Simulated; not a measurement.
# LiB7P8, PBE: a self-consistent calculation at fixed positions

Program: an electronic-structure code (development build), plane waves with its own PAW datasets. The cell is a crystal's, with a point defect. It was generated, and needn't be a real material.

## Input

Lengths are in Å, energies in eV and positions fractional. Keys for the starting density, mixing and convergence are left out.

```yaml
crystal:
  lattice:
    - [0.0, 4.54284563, 4.54284563]
    - [4.54284563, 0.0, 4.54284563]
    - [4.54284563, 4.54284563, 0.0]
  atoms:
    - { symbol: Li, position: [0.0, 0.0, 0.0] }
    - { symbol: B, position: [0.0, 0.0, 0.5] }
    - { symbol: B, position: [0.0, 0.5, 0.0] }
    - { symbol: B, position: [0.0, 0.5, 0.5] }
    - { symbol: B, position: [0.5, 0.0, 0.0] }
    - { symbol: B, position: [0.5, 0.0, 0.5] }
    - { symbol: B, position: [0.5, 0.5, 0.0] }
    - { symbol: B, position: [0.5, 0.5, 0.5] }
    - { symbol: P, position: [0.125, 0.125, 0.125], spin: 0.5 }
    - { symbol: P, position: [0.125, 0.125, 0.625], spin: 0.5 }
    - { symbol: P, position: [0.125, 0.625, 0.125], spin: 0.5 }
    - { symbol: P, position: [0.125, 0.625, 0.625] }
    - { symbol: P, position: [0.625, 0.125, 0.125], spin: 0.5 }
    - { symbol: P, position: [0.625, 0.125, 0.625] }
    - { symbol: P, position: [0.625, 0.625, 0.125] }
    - { symbol: P, position: [0.625, 0.625, 0.625] }
kpoints:
  mp_grid: { grid: [4, 4, 4], shift: [0.0, 0.0, 0.0] }
magnetization:
  spin_polarized: true
scf:
  occupations: { method: fermi_dirac }
hamiltonian:
  pseudopotentials: { kind: paw }
  xc: pbe
basis:
  ecutwfc: 420
```

## Result

- Free energy: -7343.9468 eV per cell, -458.9967 eV per atom (its zero depends on the PAW datasets)
- Energy extrapolated to zero smearing: -7343.8923 eV per cell
- Valence electrons: 64
- k-points at the start of the run: 8
- Spin: collinear, with every site's spin moment under 0.01 μB

Electrons near each atom are the smooth valence density's integral over a sphere (radii in Å: Li 1.40, B 1.15, P 1.39). The spheres may overlap, only waves up to 11 Å⁻¹ are summed, and the values aren't ionic charges.

| Atom | Electrons |
|---|---|
| Li 1 | 4.93 |
| B 2 | 3.26 |
| B 3 | 3.26 |
| B 4 | 3.26 |
| B 5 | 3.26 |
| B 6 | 3.26 |
| B 7 | 3.26 |
| B 8 | 3.28 |
| P 9 | 5.04 |
| P 10 | 5.04 |
| P 11 | 5.04 |
| P 12 | 5.18 |
| P 13 | 5.04 |
| P 14 | 5.18 |
| P 15 | 5.18 |
| P 16 | 5.18 |

Long-wave Fourier components of the smooth valence density, as its integral over the cell times exp(-iG·r), in electrons:

| h k l | d, Å | Re | Im |
|---|---|---|---|
| 0 0 1 | 5.246 | 0.29 | -0.06 |
| 0 1 0 | 5.246 | 0.29 | -0.06 |
| 1 0 0 | 5.246 | 0.29 | -0.06 |
| 1 1 1 | 5.246 | 0.29 | 0.06 |
| 0 1 1 | 4.543 | 0.30 | 0.00 |
| 1 0 1 | 4.543 | 0.30 | 0.00 |
| 1 1 0 | 4.543 | 0.30 | 0.00 |
| 0 1 -1 | 3.212 | 0.58 | 0.00 |
| 1 0 -1 | 3.212 | 0.58 | 0.00 |
| 1 1 2 | 3.212 | 0.58 | 0.00 |
| 1 2 1 | 3.212 | 0.58 | 0.00 |
| 1 -1 0 | 3.212 | 0.58 | 0.00 |
| 2 1 1 | 3.212 | 0.58 | 0.00 |
| 0 1 2 | 2.739 | 0.64 | 0.04 |

This state isn't known to be the ground state.
